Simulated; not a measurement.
# Ba2CaMoO6, r2SCAN: a self-consistent calculation at fixed positions

Program: an electronic-structure code (development build), plane waves with its own PAW datasets. The cell is disordered. It was generated, and needn't be a real material.

## Input

Lengths are in Å, energies in eV and positions fractional. Keys for the starting density, mixing and convergence are left out.

```yaml
crystal:
  lattice:
    - [5.112601, 0.184182, 0.869669]
    - [0.180325, 5.190917, 1.428577]
    - [-1.087983, 0.070924, 5.690133]
  atoms:
    - { symbol: Ba, position: [0.845278, 0.984256, 0.072426] }
    - { symbol: Ba, position: [0.843657, 0.392051, 0.494148] }
    - { symbol: Ca, position: [0.302173, 0.352804, 0.040721] }
    - { symbol: Mo, position: [0.383799, 0.063017, 0.583355] }
    - { symbol: O, position: [0.270376, 0.805037, 0.918897] }
    - { symbol: O, position: [0.414173, 0.63481, 0.658014] }
    - { symbol: O, position: [0.763479, 0.863543, 0.525951] }
    - { symbol: O, position: [0.151656, 0.746485, 0.466356] }
    - { symbol: O, position: [0.293316, 0.69669, 0.220448] }
    - { symbol: O, position: [0.654199, 0.727549, 0.804737] }
kpoints:
  mp_grid: { grid: [4, 4, 3], shift: [0.0, 0.0, 0.0] }
magnetization:
  spin_polarized: false
scf:
  occupations: { method: fermi_dirac }
  lower_state_search: "off"
hamiltonian:
  pseudopotentials: { kind: paw }
  xc: r2scan
basis:
  ecutwfc: 500
```

## Result

- Free energy: -22113.4325 eV per cell, -2211.3433 eV per atom (its zero depends on the PAW datasets)
- Energy extrapolated to zero smearing: -22113.2921 eV per cell
- Valence electrons: 80
- k-points at the start of the run: 26
- Spin: not polarised

Electrons near each atom are the smooth valence density's integral over a sphere (radii in Å: Ba 1.40, Ca 1.40, Mo 1.40, O 0.95). The spheres may overlap, only waves up to 11 Å⁻¹ are summed, and the values aren't ionic charges.

| Atom | Electrons |
|---|---|
| Ba 1 | 7.49 |
| Ba 2 | 7.50 |
| Ca 3 | 8.58 |
| Mo 4 | 12.53 |
| O 5 | 5.60 |
| O 6 | 5.55 |
| O 7 | 5.57 |
| O 8 | 5.54 |
| O 9 | 5.53 |
| O 10 | 5.55 |

Long-wave Fourier components of the smooth valence density, as its integral over the cell times exp(-iG·r), in electrons:

| h k l | d, Å | Re | Im |
|---|---|---|---|
| 0 0 1 | 5.577 | -9.10 | 7.21 |
| 0 1 0 | 5.154 | 6.25 | 15.2 |
| 1 0 0 | 5.150 | -9.79 | -11.9 |
| 0 1 1 | 4.428 | -7.77 | 1.00 |
| 1 1 0 | 3.887 | 0.97 | 1.83 |
| 1 0 -1 | 3.885 | 3.30 | 5.40 |
| 1 0 1 | 3.689 | -1.25 | -14.3 |
| 1 1 1 | 3.467 | 15.6 | -0.66 |
| 1 -1 0 | 3.440 | -2.54 | 4.44 |
| 0 1 -1 | 3.360 | 0.29 | -5.26 |
| 1 -1 -1 | 3.257 | 8.82 | 6.68 |
| 1 1 -1 | 2.968 | -3.67 | 11.6 |
| 0 0 2 | 2.789 | 13.9 | -9.03 |
| 0 1 2 | 2.788 | -0.36 | -9.16 |

This state isn't known to be the ground state.
